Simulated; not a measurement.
# Tb4Cl4O8H8, PBE +U: a self-consistent calculation at fixed positions

Program: an electronic-structure code (development build), plane waves with its own PAW datasets. The cell is a slab in vacuum. It was generated, and needn't be a real material.

## Input

Lengths are in Å, energies in eV and positions fractional. Keys for the starting density, mixing and convergence are left out.

```yaml
crystal:
  lattice:
    - [6.61099, 0.0, 0.0]
    - [-0.103068, -3.703055, 0.0]
    - [0.0, 0.0, 24.920217]
  atoms:
    - { symbol: Tb, position: [0.029012, 0.261106, 0.071373], spin: 6.0 }
    - { symbol: Tb, position: [0.714356, 0.252383, 0.30421], spin: 6.0 }
    - { symbol: Tb, position: [0.656245, 0.751724, 0.16444], spin: -6.0 }
    - { symbol: Tb, position: [0.315326, 0.722284, 0.3994], spin: -6.0 }
    - { symbol: Cl, position: [0.347802, 0.720899, 0.059464] }
    - { symbol: Cl, position: [0.039864, 0.739813, 0.291344] }
    - { symbol: Cl, position: [0.326155, 0.257528, 0.176245] }
    - { symbol: Cl, position: [0.008324, 0.225546, 0.413938] }
    - { symbol: O, position: [0.875877, 0.748452, 0.028604] }
    - { symbol: O, position: [0.567532, 0.692, 0.255531] }
    - { symbol: O, position: [0.789814, 0.216, 0.210343] }
    - { symbol: O, position: [0.469058, 0.17952, 0.44377] }
    - { symbol: H, position: [0.733161, 0.771018, 0.027376] }
    - { symbol: H, position: [0.416396, 0.719619, 0.263571] }
    - { symbol: H, position: [0.937809, 0.234574, 0.200837] }
    - { symbol: H, position: [0.636875, 0.202258, 0.440734] }
    - { symbol: O, position: [0.985053, 0.733175, 0.133665] }
    - { symbol: O, position: [0.661373, 0.709818, 0.367792] }
    - { symbol: O, position: [0.687452, 0.235863, 0.102696] }
    - { symbol: O, position: [0.372967, 0.249821, 0.332132] }
    - { symbol: H, position: [0.07748, 0.755194, 0.160378] }
    - { symbol: H, position: [0.769458, 0.705407, 0.393564] }
    - { symbol: H, position: [0.607535, 0.230775, 0.07401] }
    - { symbol: H, position: [0.276034, 0.2269, 0.307847] }
kpoints:
  mp_grid: { grid: [3, 5, 1], shift: [0.0, 0.0, 0.0] }
magnetization:
  spin_polarized: true
scf:
  occupations: { method: fermi_dirac }
hamiltonian:
  pseudopotentials: { kind: paw }
  xc: pbe
  hubbard:
    sites: [{ species: Tb, l: f, u_eff: 4.11 }]
    projectors: all-electron-ortho-atomic
basis:
  ecutwfc: 420
```

## Result

- Free energy: -48784.6263 eV per cell, -2032.6928 eV per atom (its zero depends on the PAW datasets)
- Energy extrapolated to zero smearing: -48784.6263 eV per cell
- Valence electrons: 160
- k-points at the start of the run: 8
- Spin: collinear
- Total spin moment of the cell: about 0.0 μB

Electrons near each atom are the smooth valence density's integral over a sphere (radii in Å: Tb 1.40, Cl 1.28, O 0.95, H 0.66). The spheres may overlap, only waves up to 11 Å⁻¹ are summed, and the values aren't ionic charges. The spin moments are the program's own, from other spheres that don't overlap.

| Atom | Electrons | Spin moment, μB |
|---|---|---|
| Tb 1 | 16.63 | 5.90 |
| Tb 2 | 16.66 | 5.88 |
| Tb 3 | 16.73 | -5.87 |
| Tb 4 | 16.60 | -5.87 |
| Cl 5 | 6.27 | -0.01 |
| Cl 6 | 6.27 | -0.01 |
| Cl 7 | 6.26 | 0.00 |
| Cl 8 | 6.27 | 0.01 |
| O 9 | 5.85 | 0.00 |
| O 10 | 5.84 | 0.00 |
| O 11 | 5.87 | 0.00 |
| O 12 | 5.70 | 0.01 |
| H 13 | 1.10 | 0.00 |
| H 14 | 0.91 | 0.00 |
| H 15 | 0.96 | 0.00 |
| H 16 | 0.75 | 0.00 |
| O 17 | 5.95 | 0.00 |
| O 18 | 5.87 | 0.00 |
| O 19 | 5.97 | 0.00 |
| O 20 | 5.94 | 0.00 |
| H 21 | 1.23 | 0.00 |
| H 22 | 1.07 | 0.00 |
| H 23 | 1.29 | 0.00 |
| H 24 | 1.31 | 0.00 |

Long-wave Fourier components of the smooth valence density, as its integral over the cell times exp(-iG·r), in electrons:

| h k l | d, Å | Re | Im |
|---|---|---|---|
| 0 0 1 | 24.920 | 10.8 | -110 |
| 0 0 2 | 12.460 | -11.8 | -3.52 |
| 0 0 3 | 8.307 | 11.0 | -42.9 |
| 1 0 0 | 6.608 | -7.05 | 18.5 |
| 1 0 1 | 6.388 | 41.6 | 25.6 |
| 1 0 -1 | 6.388 | 1.66 | 3.67 |
| 0 0 4 | 6.230 | -28.5 | -11.1 |
| 1 0 2 | 5.838 | 31.3 | -39.8 |
| 1 0 -2 | 5.838 | -0.45 | -5.33 |
| 1 0 3 | 5.171 | -14.9 | -14.8 |
| 1 0 -3 | 5.171 | 26.1 | 4.78 |
| 0 0 5 | 4.984 | 0.76 | -4.86 |
| 1 0 4 | 4.533 | 10.5 | -10.3 |
| 1 0 -4 | 4.533 | -3.13 | 27.1 |

This state isn't known to be the ground state. An open f shell has many self-consistent states, and a run often ends in a higher one.
